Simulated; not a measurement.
# Sc4Sb2, PBEsol with spin-orbit coupling: a self-consistent calculation at fixed positions

Program: an electronic-structure code (development build), plane waves with its own PAW datasets. The cell matches entry 8100587 of the Crystallography Open Database, at 0.970 times its volume per atom.

## Input

Lengths are in Å, energies in eV and positions fractional. Keys for the starting density, mixing and convergence are left out.

```yaml
crystal:
  lattice:
    - [4.16786053, 0.0, 0.0]
    - [0.0, 4.16786053, 0.0]
    - [0.0, 0.0, 7.7339497]
  atoms:
    - { symbol: Sc, position: [0.75, 0.25, 0.0] }
    - { symbol: Sc, position: [0.25, 0.75, 0.0] }
    - { symbol: Sc, position: [0.25, 0.25, 0.3452] }
    - { symbol: Sc, position: [0.75, 0.75, 0.6548] }
    - { symbol: Sb, position: [0.25, 0.25, 0.71946] }
    - { symbol: Sb, position: [0.75, 0.75, 0.28054] }
kpoints:
  mp_grid: { grid: [4, 4, 3], shift: [0.0, 0.0, 0.5] }
magnetization:
  noncollinear: true
  spin_orbit: true
scf:
  occupations: { method: fermi_dirac }
hamiltonian:
  pseudopotentials: { kind: paw_fr }
  xc: pbesol
basis:
  ecutwfc: 420
```

## Result

- Free energy: -21271.6908 eV per cell, -3545.2818 eV per atom (its zero depends on the PAW datasets)
- Energy extrapolated to zero smearing: -21271.5999 eV per cell
- Valence electrons: 74
- k-points at the start of the run: 12
- Spin: spinor wavefunctions, with every site's spin moment under 0.01 μB

Electrons near each atom are the smooth valence density's integral over a sphere (radii in Å: Sc 1.40, Sb 1.40). The spheres may overlap, only waves up to 11 Å⁻¹ are summed, and the values aren't ionic charges.

| Atom | Electrons |
|---|---|
| Sc 1 | 9.67 |
| Sc 2 | 9.67 |
| Sc 3 | 9.51 |
| Sc 4 | 9.51 |
| Sb 5 | 13.36 |
| Sb 6 | 13.36 |

Long-wave Fourier components of the smooth valence density, as its integral over the cell times exp(-iG·r), in electrons:

| h k l | d, Å | Re | Im |
|---|---|---|---|
| 0 0 1 | 7.734 | 3.53 | 0.00 |
| 0 0 2 | 3.867 | -10.0 | 0.00 |
| 0 1 1 | 3.669 | 8.10 | 0.00 |
| 0 1 -1 | 3.669 | -8.10 | 0.00 |
| 1 0 1 | 3.669 | 8.10 | 0.00 |
| 1 0 -1 | 3.669 | -8.10 | 0.00 |
| 1 1 0 | 2.947 | -17.6 | 0.00 |
| 1 -1 0 | 2.947 | 17.6 | 0.00 |
| 0 1 2 | 2.835 | 4.62 | 0.00 |
| 0 1 -2 | 2.835 | -4.62 | 0.00 |
| 1 0 2 | 2.835 | 4.62 | 0.00 |
| 1 0 -2 | 2.835 | -4.62 | 0.00 |
| 1 1 1 | 2.754 | 21.3 | 0.00 |
| 1 1 -1 | 2.754 | 21.3 | 0.00 |

This state isn't known to be the ground state.
